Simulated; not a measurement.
# Tl4S4, a composed functional: a self-consistent calculation at fixed positions

Program: an electronic-structure code (development build), plane waves with its own PAW datasets. The cell is strained, with displaced atoms. It was generated, and needn't be a real material.

## Input

Lengths are in Å, energies in eV and positions fractional. Keys for the starting density, mixing and convergence are left out.

```yaml
crystal:
  lattice:
    - [-3.934161, 3.796172, 3.439654]
    - [3.941863, -3.873921, 3.537496]
    - [3.967331, 3.907091, -3.528678]
  atoms:
    - { symbol: Tl, position: [0.719972, 0.266866, 0.473207] }
    - { symbol: Tl, position: [0.247096, 0.732042, 0.472658] }
    - { symbol: Tl, position: [0.286598, 0.258079, 0.068562] }
    - { symbol: Tl, position: [0.733638, 0.742267, 0.00767] }
    - { symbol: S, position: [0.689233, 0.192894, 0.854264] }
    - { symbol: S, position: [0.262323, 0.383837, 0.542008] }
    - { symbol: S, position: [0.346638, 0.846053, 0.171823] }
    - { symbol: S, position: [0.856485, 0.737856, 0.539436] }
kpoints:
  mp_grid: { grid: [4, 4, 3], shift: [0.5, 0.0, 0.5] }
magnetization:
  spin_polarized: false
scf:
  occupations: { method: gaussian, width: 0.0366 }
  lower_state_search: "off"
hamiltonian:
  pseudopotentials: { kind: paw }
  xc: { exchange: r2scan, correlation: pbe }
basis:
  ecutwfc: 500
```

## Result

- Free energy: -49452.2830 eV per cell, -6181.5354 eV per atom (its zero depends on the PAW datasets)
- Energy extrapolated to zero smearing: -49452.2830 eV per cell
- Valence electrons: 76
- k-points at the start of the run: 24
- Spin: not polarised

Electrons near each atom are the smooth valence density's integral over a sphere (radii in Å: Tl 1.40, S 1.32). The spheres may overlap, only waves up to 11 Å⁻¹ are summed, and the values aren't ionic charges.

| Atom | Electrons |
|---|---|
| Tl 1 | 11.20 |
| Tl 2 | 11.25 |
| Tl 3 | 11.17 |
| Tl 4 | 11.16 |
| S 5 | 5.18 |
| S 6 | 5.23 |
| S 7 | 5.35 |
| S 8 | 5.16 |

Long-wave Fourier components of the smooth valence density, as its integral over the cell times exp(-iG·r), in electrons:

| h k l | d, Å | Re | Im |
|---|---|---|---|
| 0 0 1 | 5.541 | -4.61 | -6.31 |
| 1 -1 0 | 5.494 | -2.11 | -3.35 |
| 0 1 0 | 5.238 | -2.78 | 0.96 |
| 0 1 -1 | 5.230 | 4.37 | -0.06 |
| 1 0 -1 | 5.226 | 3.98 | 0.26 |
| 1 0 0 | 5.113 | -6.86 | -0.42 |
| 1 -1 -1 | 3.954 | 24.8 | 0.18 |
| 1 -1 1 | 3.851 | 22.7 | 1.03 |
| 1 1 -1 | 3.488 | -19.1 | -5.91 |
| 1 0 -2 | 3.160 | 9.08 | 2.08 |
| 1 -2 0 | 3.148 | -2.30 | -2.04 |
| 0 1 1 | 3.139 | 5.92 | -1.62 |
| 0 1 -2 | 3.134 | -5.38 | 2.10 |
| 1 -2 1 | 3.119 | 7.50 | -1.39 |

This state isn't known to be the ground state.
